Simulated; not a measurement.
# I8Au2Li2, a composed functional: a self-consistent calculation at fixed positions

Program: an electronic-structure code (development build), plane waves with its own PAW datasets. The cell is a crystal's, with a point defect. It was generated, and needn't be a real material.

## Input

Lengths are in Å, energies in eV and positions fractional. Keys for the starting density, mixing and convergence are left out.

```yaml
crystal:
  lattice:
    - [11.232, 0.092651, 6.212033]
    - [0.049839, 4.541493, -0.027506]
    - [-3.630415, -0.080988, 6.169959]
  atoms:
    - { symbol: I, position: [0.12117, 0.920308, 0.319229] }
    - { symbol: I, position: [0.42155, 0.460103, 0.176876] }
    - { symbol: I, position: [0.871286, 0.990999, 0.664637] }
    - { symbol: I, position: [0.622941, 0.471711, 0.804436] }
    - { symbol: I, position: [0.992832, 0.944825, 0.997266] }
    - { symbol: Au, position: [0.4986, 0.450558, 0.472561] }
    - { symbol: Au, position: [0.137498, 0.396729, 0.817223] }
    - { symbol: I, position: [0.367698, 0.811656, 0.669934] }
    - { symbol: I, position: [0.888454, 0.678718, 0.145283] }
    - { symbol: I, position: [0.654435, 0.177133, 0.320721] }
    - { symbol: Li, position: [0.980613, 0.426372, 0.497901] }
    - { symbol: Li, position: [0.483257, 0.021272, 0.997618] }
kpoints:
  mp_grid: { grid: [2, 4, 3], shift: [0.0, 0.5, 0.5] }
magnetization:
  spin_polarized: false
scf:
  occupations: { method: fermi_dirac }
  lower_state_search: "off"
hamiltonian:
  pseudopotentials: { kind: paw }
  xc: { exchange: r2scan, correlation: pbesol }
basis:
  ecutwfc: 500
```

## Result

- Free energy: -87064.4617 eV per cell, -7255.3718 eV per atom (its zero depends on the PAW datasets)
- Energy extrapolated to zero smearing: -87064.4177 eV per cell
- Valence electrons: 180
- k-points at the start of the run: 12
- Spin: not polarised

Electrons near each atom are the smooth valence density's integral over a sphere (radii in Å: I 1.40, Au 1.40, Li 1.40). The spheres may overlap, only waves up to 11 Å⁻¹ are summed, and the values aren't ionic charges.

| Atom | Electrons |
|---|---|
| I 1 | 15.10 |
| I 2 | 15.36 |
| I 3 | 15.12 |
| I 4 | 15.09 |
| I 5 | 15.53 |
| Au 6 | 18.04 |
| Au 7 | 17.71 |
| I 8 | 15.07 |
| I 9 | 15.62 |
| I 10 | 15.12 |
| Li 11 | 2.40 |
| Li 12 | 2.58 |

Long-wave Fourier components of the smooth valence density, as the integral over the cell of the density times exp(-iG·r), in electrons:

| h k l | d, Å | Re | Im |
|---|---|---|---|
| 1 0 0 | 12.830 | -0.96 | 2.77 |
| 0 0 1 | 7.155 | -1.73 | 0.87 |
| 2 0 0 | 6.415 | 38.0 | -1.21 |
| 1 0 -1 | 6.320 | 21.7 | -3.76 |
| 1 0 1 | 6.180 | 32.0 | 3.77 |
| 2 0 -1 | 4.840 | 4.37 | 11.4 |
| 2 0 1 | 4.715 | 5.13 | -9.73 |
| 0 1 0 | 4.540 | -9.95 | 2.97 |
| 1 1 0 | 4.298 | 48.2 | 24.3 |
| 3 0 0 | 4.277 | -8.99 | -4.84 |
| 1 -1 0 | 4.262 | 32.8 | -13.6 |
| 0 1 -1 | 3.872 | -4.21 | 10.8 |
| 0 1 1 | 3.796 | -4.17 | 2.00 |
| 1 1 -1 | 3.733 | -44.5 | 13.3 |

This state isn't known to be the ground state.
